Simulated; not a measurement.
# Fe4Al2B3, LDA: a self-consistent calculation at fixed positions

Program: an electronic-structure code (development build), plane waves with its own PAW datasets. The cell is a crystal's, with a point defect. It was generated, and needn't be a real material.

## Input

Lengths are in Å, energies in eV and positions fractional. Keys for the starting density, mixing and convergence are left out.

```yaml
crystal:
  lattice:
    - [2.974998, -0.002498, -0.002142]
    - [1.494295, -5.558459, -2.901062]
    - [0.004188, -0.010112, -5.780513]
  atoms:
    - { symbol: Fe, position: [0.155143, 0.70968, 0.16676] }
    - { symbol: Fe, position: [0.116995, 0.734438, 0.637764] }
    - { symbol: Fe, position: [0.852312, 0.288204, 0.362117] }
    - { symbol: Fe, position: [0.826449, 0.266832, 0.860879] }
    - { symbol: Al, position: [0.50317, 0.99566, 0.24466] }
    - { symbol: Al, position: [0.498862, 0.001766, 0.74502] }
    - { symbol: B, position: [0.662034, 0.587744, 0.468457] }
    - { symbol: B, position: [0.746925, 0.579381, 0.948319] }
    - { symbol: B, position: [0.3042, 0.389893, 0.549421] }
kpoints:
  mp_grid: { grid: [6, 3, 4], shift: [0.0, 0.5, 0.0] }
magnetization:
  spin_polarized: false
scf:
  occupations: { method: fermi_dirac }
  lower_state_search: "off"
hamiltonian:
  pseudopotentials: { kind: paw }
  xc: lda
basis:
  ecutwfc: 420
```

## Result

- Free energy: -19156.8358 eV per cell, -2128.5373 eV per atom (its zero depends on the PAW datasets)
- Energy extrapolated to zero smearing: -19156.7087 eV per cell
- Valence electrons: 79
- k-points at the start of the run: 38
- Spin: not polarised

Electrons near each atom are the smooth valence density's integral over a sphere (radii in Å: Fe 1.40, Al 1.40, B 1.15). The spheres may overlap, only waves up to 11 Å⁻¹ are summed, and the values aren't ionic charges.

| Atom | Electrons |
|---|---|
| Fe 1 | 16.15 |
| Fe 2 | 16.16 |
| Fe 3 | 16.08 |
| Fe 4 | 16.05 |
| Al 5 | 2.51 |
| Al 6 | 2.64 |
| B 7 | 3.22 |
| B 8 | 2.69 |
| B 9 | 3.27 |

Long-wave Fourier components of the smooth valence density, as its integral over the cell times exp(-iG·r), in electrons:

| h k l | d, Å | Re | Im |
|---|---|---|---|
| 0 1 0 | 5.552 | -12.1 | 0.81 |
| 0 1 1 | 5.135 | 3.89 | 1.48 |
| 0 0 1 | 5.120 | -4.42 | -0.44 |
| 0 2 1 | 3.122 | 0.42 | -5.09 |
| 0 1 -1 | 3.112 | -0.16 | -3.62 |
| 0 1 2 | 2.890 | 39.7 | -4.03 |
| 1 1 0 | 2.875 | 28.6 | 1.47 |
| 1 0 0 | 2.872 | 24.4 | 3.21 |
| 0 2 0 | 2.776 | -38.6 | -0.89 |
| 1 1 1 | 2.647 | -1.01 | -0.69 |
| 1 0 -1 | 2.644 | 0.61 | 2.07 |
| 0 2 2 | 2.567 | -1.63 | 0.24 |
| 0 0 2 | 2.560 | -8.18 | 1.56 |
| 1 2 1 | 2.392 | 5.03 | 0.39 |

This state isn't known to be the ground state.
